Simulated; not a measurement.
# S2Tl3CsO6, a composed functional: a self-consistent calculation at fixed positions

Program: an electronic-structure code (development build), plane waves with its own PAW datasets. The cell is a known structure type with other elements put in, then strained and with its atoms displaced. It was generated, and needn't be a real material.

## Input

Lengths are in Å, energies in eV and positions fractional. Keys for the starting density, mixing and convergence are left out.

```yaml
crystal:
  lattice:
    - [2.995178, 5.075012, 0.244804]
    - [-3.055203, 5.109668, 0.166262]
    - [0.099032, 0.299243, 7.31719]
  atoms:
    - { symbol: S, position: [0.338375, 0.347669, 0.209644] }
    - { symbol: S, position: [0.679092, 0.644034, 0.80056] }
    - { symbol: Tl, position: [0.313995, 0.337098, 0.617601] }
    - { symbol: Tl, position: [0.636602, 0.692645, 0.408413] }
    - { symbol: Cs, position: [0.997739, 0.990936, 0.502887] }
    - { symbol: O, position: [0.203437, 0.184375, 0.275413] }
    - { symbol: O, position: [0.595231, 0.19246, 0.275438] }
    - { symbol: O, position: [0.222275, 0.605304, 0.280716] }
    - { symbol: O, position: [0.41165, 0.793604, 0.709251] }
    - { symbol: O, position: [0.795877, 0.804443, 0.716074] }
    - { symbol: O, position: [0.807709, 0.382806, 0.692725] }
    - { symbol: Tl, position: [0.962812, 0.998548, 0.993322] }
kpoints:
  mp_grid: { grid: [4, 4, 3], shift: [0.5, 0.5, 0.5] }
magnetization:
  spin_polarized: false
scf:
  occupations: { method: fermi_dirac }
  lower_state_search: "off"
hamiltonian:
  pseudopotentials: { kind: paw }
  xc: { exchange: { b88: 0.54, pbe: 0.46 }, correlation: lyp }
basis:
  ecutwfc: 420
```

## Result

- Free energy: -45253.9384 eV per cell, -3771.1615 eV per atom (its zero depends on the PAW datasets)
- Energy extrapolated to zero smearing: -45253.9384 eV per cell
- Valence electrons: 96
- k-points at the start of the run: 24
- Spin: not polarised

Electrons near each atom are the smooth valence density's integral over a sphere (radii in Å: S 1.32, Tl 1.40, Cs 1.40, O 0.95). The spheres may overlap, only waves up to 11 Å⁻¹ are summed, and the values aren't ionic charges.

| Atom | Electrons |
|---|---|
| S 1 | 8.83 |
| S 2 | 7.87 |
| Tl 3 | 11.18 |
| Tl 4 | 11.24 |
| Cs 5 | 6.90 |
| O 6 | 5.84 |
| O 7 | 5.99 |
| O 8 | 5.98 |
| O 9 | 5.84 |
| O 10 | 5.94 |
| O 11 | 5.82 |
| Tl 12 | 11.12 |

Long-wave Fourier components of the smooth valence density, as its integral over the cell times exp(-iG·r), in electrons:

| h k l | d, Å | Re | Im |
|---|---|---|---|
| 0 0 1 | 7.297 | -18.6 | 1.46 |
| 0 1 0 | 5.228 | 1.29 | 1.06 |
| 1 0 0 | 5.167 | -1.98 | 0.86 |
| 1 1 0 | 5.079 | 0.33 | 1.74 |
| 1 0 1 | 4.352 | 0.10 | 4.40 |
| 1 1 1 | 4.338 | 19.9 | 2.73 |
| 0 1 1 | 4.287 | 1.12 | -3.14 |
| 0 1 -1 | 4.213 | 18.2 | -0.24 |
| 1 0 -1 | 4.094 | 21.1 | -0.63 |
| 1 1 -1 | 4.018 | 0.85 | 5.42 |
| 0 0 2 | 3.649 | -15.2 | -2.60 |
| 1 1 2 | 3.085 | 19.4 | 0.39 |
| 1 0 2 | 3.076 | 3.92 | 2.90 |
| 1 -1 0 | 3.024 | 22.8 | 5.55 |

This state isn't known to be the ground state.
